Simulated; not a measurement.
# Li3BrO, r2SCAN: a self-consistent calculation at fixed positions

Program: an electronic-structure code (development build), plane waves with its own PAW datasets. The cell is strained, with displaced atoms. It was generated, and needn't be a real material.

## Input

Lengths are in Å, energies in eV and positions fractional. Keys for the starting density, mixing and convergence are left out.

```yaml
crystal:
  lattice:
    - [4.008681, 0.048582, -0.054571]
    - [0.048582, 4.061505, -0.044884]
    - [-0.054571, -0.044884, 3.994135]
  atoms:
    - { symbol: Li, position: [0.568883, 0.035792, 0.984221] }
    - { symbol: Li, position: [0.00612, 0.465806, 0.95928] }
    - { symbol: Li, position: [0.013434, 0.99048, 0.49221] }
    - { symbol: Br, position: [0.477994, 0.497131, 0.508314] }
    - { symbol: O, position: [0.022921, 0.961741, 0.940636] }
kpoints:
  mp_grid: { grid: [5, 5, 5], shift: [0.0, 0.5, 0.5] }
magnetization:
  spin_polarized: false
scf:
  occupations: { method: cold, width: 0.0228 }
  lower_state_search: "off"
hamiltonian:
  pseudopotentials: { kind: paw }
  xc: r2scan
basis:
  ecutwfc: 500
```

## Result

- Free energy: -3983.0512 eV per cell, -796.6102 eV per atom (its zero depends on the PAW datasets)
- Energy extrapolated to zero smearing: -3983.0512 eV per cell
- Valence electrons: 22
- k-points at the start of the run: 63
- Spin: not polarised

Electrons near each atom are the smooth valence density's integral over a sphere (radii in Å: Li 1.40, Br 1.40, O 0.95). The spheres may overlap, only waves up to 11 Å⁻¹ are summed, and the values aren't ionic charges.

| Atom | Electrons |
|---|---|
| Li 1 | 3.18 |
| Li 2 | 3.03 |
| Li 3 | 3.32 |
| Br 4 | 6.18 |
| O 5 | 5.70 |

Long-wave Fourier components of the smooth valence density, as the integral over the cell of the density times exp(-iG·r), in electrons:

| h k l | d, Å | Re | Im |
|---|---|---|---|
| 0 1 0 | 4.060 | 3.06 | 0.40 |
| 1 0 0 | 4.007 | 3.41 | -0.75 |
| 0 0 1 | 3.992 | 2.80 | 2.87 |
| 1 1 0 | 2.886 | 5.80 | 1.62 |
| 0 1 -1 | 2.878 | 5.28 | -0.94 |
| 1 0 -1 | 2.867 | 4.95 | -1.10 |
| 1 -1 0 | 2.819 | 4.99 | -0.80 |
| 0 1 1 | 2.816 | 4.62 | 1.26 |
| 1 0 1 | 2.791 | 5.07 | 2.28 |
| 1 1 -1 | 2.379 | -2.43 | 0.03 |
| 1 -1 -1 | 2.307 | -3.33 | -1.13 |
| 1 1 1 | 2.301 | -2.67 | 1.64 |
| 1 -1 1 | 2.299 | -2.66 | 0.23 |
| 0 2 0 | 2.030 | 7.76 | 1.58 |

This state isn't known to be the ground state.
